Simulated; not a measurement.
# Sb2Ag2, r2SCAN with spin-orbit coupling: a self-consistent calculation at fixed positions

Program: an electronic-structure code (development build), plane waves with its own PAW datasets. The cell is a known structure type with other elements put in, then strained and with its atoms displaced. It was generated, and needn't be a real material.

## Input

Lengths are in Å, energies in eV and positions fractional. Keys for the starting density, mixing and convergence are left out.

```yaml
crystal:
  lattice:
    - [3.083387, -0.008962, -0.009413]
    - [-0.011634, 3.905923, -0.048575]
    - [-0.020741, -0.082458, 6.818269]
  atoms:
    - { symbol: Sb, position: [0.51646, 0.51602, 0.767176] }
    - { symbol: Ag, position: [0.465789, 0.963616, 0.550356] }
    - { symbol: Ag, position: [0.034602, 0.40659, 0.508127] }
    - { symbol: Sb, position: [0.030759, 0.979342, 0.23431] }
kpoints:
  mp_grid: { grid: [6, 5, 3], shift: [0.5, 0.0, 0.0] }
magnetization:
  noncollinear: true
  spin_orbit: true
scf:
  occupations: { method: fermi_dirac }
hamiltonian:
  pseudopotentials: { kind: paw_fr }
  xc: r2scan
basis:
  ecutwfc: 500
```

## Result

- Free energy: -28162.3739 eV per cell, -7040.5935 eV per atom (its zero depends on the PAW datasets)
- Energy extrapolated to zero smearing: -28162.3374 eV per cell
- Valence electrons: 68
- k-points at the start of the run: 45
- Spin: spinor wavefunctions, with every site's spin moment under 0.01 μB

Electrons near each atom are the smooth valence density's integral over a sphere (radii in Å: Sb 1.40, Ag 1.40). The spheres may overlap, only waves up to 11 Å⁻¹ are summed, and the values aren't ionic charges.

| Atom | Electrons |
|---|---|
| Sb 1 | 13.68 |
| Ag 2 | 19.12 |
| Ag 3 | 19.20 |
| Sb 4 | 13.26 |

Long-wave Fourier components of the smooth valence density, as its integral over the cell times exp(-iG·r), in electrons:

| h k l | d, Å | Re | Im |
|---|---|---|---|
| 0 0 1 | 6.817 | -31.0 | 6.28 |
| 0 1 0 | 3.905 | 2.03 | -2.36 |
| 0 1 -1 | 3.425 | -1.12 | 20.6 |
| 0 0 2 | 3.408 | 5.59 | -9.35 |
| 0 1 1 | 3.353 | -1.68 | -10.7 |
| 1 0 0 | 3.083 | -0.16 | -6.33 |
| 1 0 -1 | 2.816 | 0.88 | 24.6 |
| 1 0 1 | 2.803 | -2.19 | -14.5 |
| 0 1 -2 | 2.600 | -1.38 | 2.73 |
| 0 1 2 | 2.537 | 0.45 | -14.2 |
| 1 -1 0 | 2.427 | -3.55 | 5.40 |
| 1 1 0 | 2.413 | -4.81 | -10.2 |
| 1 -1 1 | 2.294 | 15.0 | -10.6 |
| 1 0 -2 | 2.294 | 3.76 | -5.15 |

This state isn't known to be the ground state.
